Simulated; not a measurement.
# Hg2Ca2Bi2, r2SCAN: a self-consistent calculation at fixed positions

Program: an electronic-structure code (development build), plane waves with its own PAW datasets. The cell is a known structure type with other elements put in, then strained and with its atoms displaced. It was generated, and needn't be a real material.

## Input

Lengths are in Å, energies in eV and positions fractional. Keys for the starting density, mixing and convergence are left out.

```yaml
crystal:
  lattice:
    - [5.022822, -0.171435, -0.045786]
    - [-2.659878, 4.279474, -0.024079]
    - [-0.068712, -0.081396, 7.795039]
  atoms:
    - { symbol: Hg, position: [0.345633, 0.689727, 0.245894] }
    - { symbol: Hg, position: [0.670669, 0.335579, 0.74054] }
    - { symbol: Ca, position: [0.97703, 0.004487, 0.994058] }
    - { symbol: Ca, position: [0.994491, 0.030923, 0.506787] }
    - { symbol: Bi, position: [0.260132, 0.647334, 0.757365] }
    - { symbol: Bi, position: [0.594231, 0.28495, 0.285771] }
kpoints:
  mp_grid: { grid: [4, 4, 3], shift: [0.0, 0.5, 0.0] }
magnetization:
  spin_polarized: false
scf:
  occupations: { method: fermi_dirac }
  lower_state_search: "off"
hamiltonian:
  pseudopotentials: { kind: paw }
  xc: r2scan
basis:
  ecutwfc: 500
```

## Result

- Free energy: -56122.4188 eV per cell, -9353.7365 eV per atom (its zero depends on the PAW datasets)
- Energy extrapolated to zero smearing: -56122.3689 eV per cell
- Valence electrons: 90
- k-points at the start of the run: 24
- Spin: not polarised

Electrons near each atom are the smooth valence density's integral over a sphere (radii in Å: Hg 1.40, Ca 1.40, Bi 1.40). The spheres may overlap, only waves up to 11 Å⁻¹ are summed, and the values aren't ionic charges.

| Atom | Electrons |
|---|---|
| Hg 1 | 18.77 |
| Hg 2 | 18.82 |
| Ca 3 | 8.35 |
| Ca 4 | 8.41 |
| Bi 5 | 13.12 |
| Bi 6 | 13.07 |

Long-wave Fourier components of the smooth valence density, as its integral over the cell times exp(-iG·r), in electrons:

| h k l | d, Å | Re | Im |
|---|---|---|---|
| 0 0 1 | 7.793 | -3.01 | 0.99 |
| 1 -1 0 | 4.439 | -15.1 | -0.67 |
| 0 1 0 | 4.186 | -8.56 | -2.39 |
| 1 0 0 | 4.174 | -11.8 | -2.66 |
| 0 0 2 | 3.896 | -35.5 | 2.68 |
| 1 -1 -1 | 3.865 | -8.74 | 5.84 |
| 1 -1 1 | 3.849 | 10.2 | 0.32 |
| 0 1 -1 | 3.723 | -8.46 | 9.99 |
| 1 0 -1 | 3.722 | 11.7 | -11.0 |
| 0 1 1 | 3.653 | 9.61 | -0.66 |
| 1 0 1 | 3.639 | -7.92 | 6.90 |
| 1 -1 -2 | 2.936 | 30.0 | 4.66 |
| 1 -1 2 | 2.921 | 33.8 | 3.21 |
| 1 0 -2 | 2.888 | 29.8 | 5.86 |

This state isn't known to be the ground state.
